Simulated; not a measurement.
# Ti2Ir6, r2SCAN: a self-consistent calculation at fixed positions

Program: an electronic-structure code (development build), plane waves with its own PAW datasets. The cell is a known structure type with other elements put in, then strained and with its atoms displaced. It was generated, and needn't be a real material.

## Input

Lengths are in Å, energies in eV and positions fractional. Keys for the starting density, mixing and convergence are left out.

```yaml
crystal:
  lattice:
    - [5.437389, 0.003825, 0.011105]
    - [-2.715382, 4.703533, 0.023158]
    - [0.008859, 0.026446, 4.500241]
  atoms:
    - { symbol: Ti, position: [0.316755, 0.675618, 0.208474] }
    - { symbol: Ti, position: [0.707418, 0.357512, 0.752852] }
    - { symbol: Ir, position: [0.859686, 0.662269, 0.235651] }
    - { symbol: Ir, position: [0.180308, 0.857054, 0.747025] }
    - { symbol: Ir, position: [0.314731, 0.137634, 0.244258] }
    - { symbol: Ir, position: [0.177468, 0.322487, 0.697334] }
    - { symbol: Ir, position: [0.835377, 0.199216, 0.229302] }
    - { symbol: Ir, position: [0.657915, 0.818863, 0.719979] }
kpoints:
  mp_grid: { grid: [4, 4, 4], shift: [0.0, 0.5, 0.5] }
magnetization:
  spin_polarized: false
scf:
  occupations: { method: fermi_dirac }
  lower_state_search: "off"
hamiltonian:
  pseudopotentials: { kind: paw }
  xc: r2scan
basis:
  ecutwfc: 500
```

## Result

- Free energy: -76705.2987 eV per cell, -9588.1623 eV per atom (its zero depends on the PAW datasets)
- Energy extrapolated to zero smearing: -76705.2055 eV per cell
- Valence electrons: 126
- k-points at the start of the run: 32
- Spin: not polarised

Electrons near each atom are the smooth valence density's integral over a sphere (radii in Å: Ti 1.40, Ir 1.40). The spheres may overlap, only waves up to 11 Å⁻¹ are summed, and the values aren't ionic charges.

| Atom | Electrons |
|---|---|
| Ti 1 | 11.38 |
| Ti 2 | 11.30 |
| Ir 3 | 16.38 |
| Ir 4 | 16.37 |
| Ir 5 | 16.34 |
| Ir 6 | 16.25 |
| Ir 7 | 16.29 |
| Ir 8 | 16.13 |

Long-wave Fourier components of the smooth valence density, as the integral over the cell of the density times exp(-iG·r), in electrons:

| h k l | d, Å | Re | Im |
|---|---|---|---|
| 1 0 0 | 4.711 | 8.02 | -2.95 |
| 0 1 0 | 4.705 | 3.77 | 0.19 |
| 1 -1 0 | 4.705 | -0.75 | -5.00 |
| 0 0 1 | 4.500 | -1.04 | -0.46 |
| 0 1 1 | 3.272 | -5.55 | 2.51 |
| 1 0 1 | 3.269 | 3.02 | -2.24 |
| 1 -1 -1 | 3.256 | 2.10 | -9.15 |
| 1 -1 1 | 3.248 | -11.9 | 2.99 |
| 1 0 -1 | 3.239 | -3.34 | 5.27 |
| 0 1 -1 | 3.233 | 5.02 | 1.58 |
| 1 1 0 | 2.719 | -4.97 | -9.14 |
| 2 -1 0 | 2.719 | -5.82 | -7.61 |
| 1 -2 0 | 2.716 | -3.79 | -3.13 |
| 2 0 0 | 2.355 | -31.2 | 2.22 |

This state isn't known to be the ground state.
